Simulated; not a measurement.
# Bi2La, PBEsol: a self-consistent calculation at fixed positions

Program: an electronic-structure code (development build), plane waves with its own PAW datasets. The cell is a known structure type with other elements put in, then strained and with its atoms displaced. It was generated, and needn't be a real material.

## Input

Lengths are in Å, energies in eV and positions fractional. Keys for the starting density, mixing and convergence are left out.

```yaml
crystal:
  lattice:
    - [5.214539, 0.068071, 0.063041]
    - [-2.548318, 4.465995, 0.038575]
    - [0.046391, 0.059562, 3.883847]
  atoms:
    - { symbol: Bi, position: [0.342238, 0.647652, 0.418896] }
    - { symbol: Bi, position: [0.594584, 0.339254, 0.524404] }
    - { symbol: La, position: [0.085603, 0.10414, 0.96896] }
kpoints:
  mp_grid: { grid: [4, 4, 5], shift: [0.5, 0.0, 0.0] }
magnetization:
  spin_polarized: false
scf:
  occupations: { method: methfessel_paxton, width: 0.0185 }
  lower_state_search: "off"
hamiltonian:
  pseudopotentials: { kind: paw }
  xc: pbesol
basis:
  ecutwfc: 420
```

## Result

- Free energy: -30644.7210 eV per cell, -10214.9070 eV per atom (its zero depends on the PAW datasets)
- Energy extrapolated to zero smearing: -30644.7210 eV per cell
- Valence electrons: 41
- k-points at the start of the run: 40
- Spin: not polarised

Electrons near each atom are the smooth valence density's integral over a sphere (radii in Å: Bi 1.40, La 1.40). The spheres may overlap, only waves up to 11 Å⁻¹ are summed, and the values aren't ionic charges.

| Atom | Electrons |
|---|---|
| Bi 1 | 13.13 |
| Bi 2 | 13.16 |
| La 3 | 8.35 |

Long-wave Fourier components of the smooth valence density, as its integral over the cell times exp(-iG·r), in electrons:

| h k l | d, Å | Re | Im |
|---|---|---|---|
| 1 0 0 | 4.561 | -9.52 | -6.63 |
| 0 1 0 | 4.497 | -7.20 | -4.66 |
| 1 -1 0 | 4.460 | 2.48 | 0.12 |
| 0 0 1 | 3.882 | -13.0 | -2.24 |
| 1 0 1 | 3.010 | 10.1 | 1.14 |
| 0 1 1 | 2.984 | 15.8 | 0.99 |
| 1 -1 1 | 2.935 | 10.9 | 3.72 |
| 1 -1 -1 | 2.921 | 1.61 | -0.26 |
| 1 0 -1 | 2.905 | 16.3 | -2.20 |
| 0 1 -1 | 2.895 | 6.42 | -3.35 |
| 1 1 0 | 2.628 | 13.9 | 0.27 |
| 2 -1 0 | 2.606 | 13.2 | 2.58 |
| 1 -2 0 | 2.571 | 14.1 | 3.51 |
| 2 0 0 | 2.280 | 0.81 | -1.98 |

This state isn't known to be the ground state.
